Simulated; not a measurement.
# Pd4As4Se4, PBE: a self-consistent calculation at fixed positions

Program: an electronic-structure code (development build), plane waves with its own PAW datasets. The cell is a known structure type with other elements put in, then strained and with its atoms displaced. It was generated, and needn't be a real material.

## Input

Lengths are in Å, energies in eV and positions fractional. Keys for the starting density, mixing and convergence are left out.

```yaml
crystal:
  lattice:
    - [6.154143, -0.003636, 0.005921]
    - [-0.003636, 6.143881, 0.000205]
    - [0.005921, 0.000205, 6.145406]
  atoms:
    - { symbol: Pd, position: [0.982516, 0.985359, 0.995368] }
    - { symbol: Pd, position: [0.505404, 0.000556, 0.472367] }
    - { symbol: Pd, position: [0.498092, 0.499831, 0.010757] }
    - { symbol: Pd, position: [0.994586, 0.501521, 0.478614] }
    - { symbol: As, position: [0.618863, 0.605022, 0.628824] }
    - { symbol: As, position: [0.872057, 0.394722, 0.119747] }
    - { symbol: As, position: [0.086608, 0.876078, 0.3801] }
    - { symbol: As, position: [0.351486, 0.103846, 0.8825] }
    - { symbol: Se, position: [0.397384, 0.395991, 0.393386] }
    - { symbol: Se, position: [0.111148, 0.59342, 0.887025] }
    - { symbol: Se, position: [0.896564, 0.093616, 0.595534] }
    - { symbol: Se, position: [0.614865, 0.89615, 0.113946] }
kpoints:
  mp_grid: { grid: [3, 3, 3], shift: [0.5, 0.5, 0.5] }
magnetization:
  spin_polarized: false
scf:
  occupations: { method: gaussian, width: 0.2739 }
  lower_state_search: "off"
hamiltonian:
  pseudopotentials: { kind: paw }
  xc: pbe
basis:
  ecutwfc: 420
```

## Result

- Free energy: -69195.4868 eV per cell, -5766.2906 eV per atom (its zero depends on the PAW datasets)
- Energy extrapolated to zero smearing: -69195.3460 eV per cell
- Valence electrons: 196
- k-points at the start of the run: 14
- Spin: not polarised

Electrons near each atom are the smooth valence density's integral over a sphere (radii in Å: Pd 1.40, As 1.40, Se 1.40). The spheres may overlap, only waves up to 11 Å⁻¹ are summed, and the values aren't ionic charges.

| Atom | Electrons |
|---|---|
| Pd 1 | 17.45 |
| Pd 2 | 17.35 |
| Pd 3 | 17.42 |
| Pd 4 | 17.46 |
| As 5 | 14.01 |
| As 6 | 14.09 |
| As 7 | 14.21 |
| As 8 | 13.90 |
| Se 9 | 15.14 |
| Se 10 | 15.07 |
| Se 11 | 15.21 |
| Se 12 | 15.18 |

Long-wave Fourier components of the smooth valence density, as its integral over the cell times exp(-iG·r), in electrons:

| h k l | d, Å | Re | Im |
|---|---|---|---|
| 1 0 0 | 6.154 | 3.00 | 4.01 |
| 0 0 1 | 6.145 | -0.38 | -6.03 |
| 0 1 0 | 6.144 | -1.02 | 2.79 |
| 1 0 1 | 4.353 | 3.17 | 1.40 |
| 1 -1 0 | 4.351 | 5.01 | 0.06 |
| 1 1 0 | 4.345 | 0.41 | 5.53 |
| 0 1 1 | 4.345 | -0.82 | 2.36 |
| 0 1 -1 | 4.345 | -0.70 | 2.96 |
| 1 0 -1 | 4.344 | -5.08 | -4.82 |
| 1 -1 1 | 3.553 | 11.2 | 6.09 |
| 1 1 1 | 3.550 | 13.9 | -0.85 |
| 1 -1 -1 | 3.549 | 11.0 | -5.46 |
| 1 1 -1 | 3.546 | 6.08 | -3.76 |
| 2 0 0 | 3.077 | 58.6 | 3.00 |

This state isn't known to be the ground state.
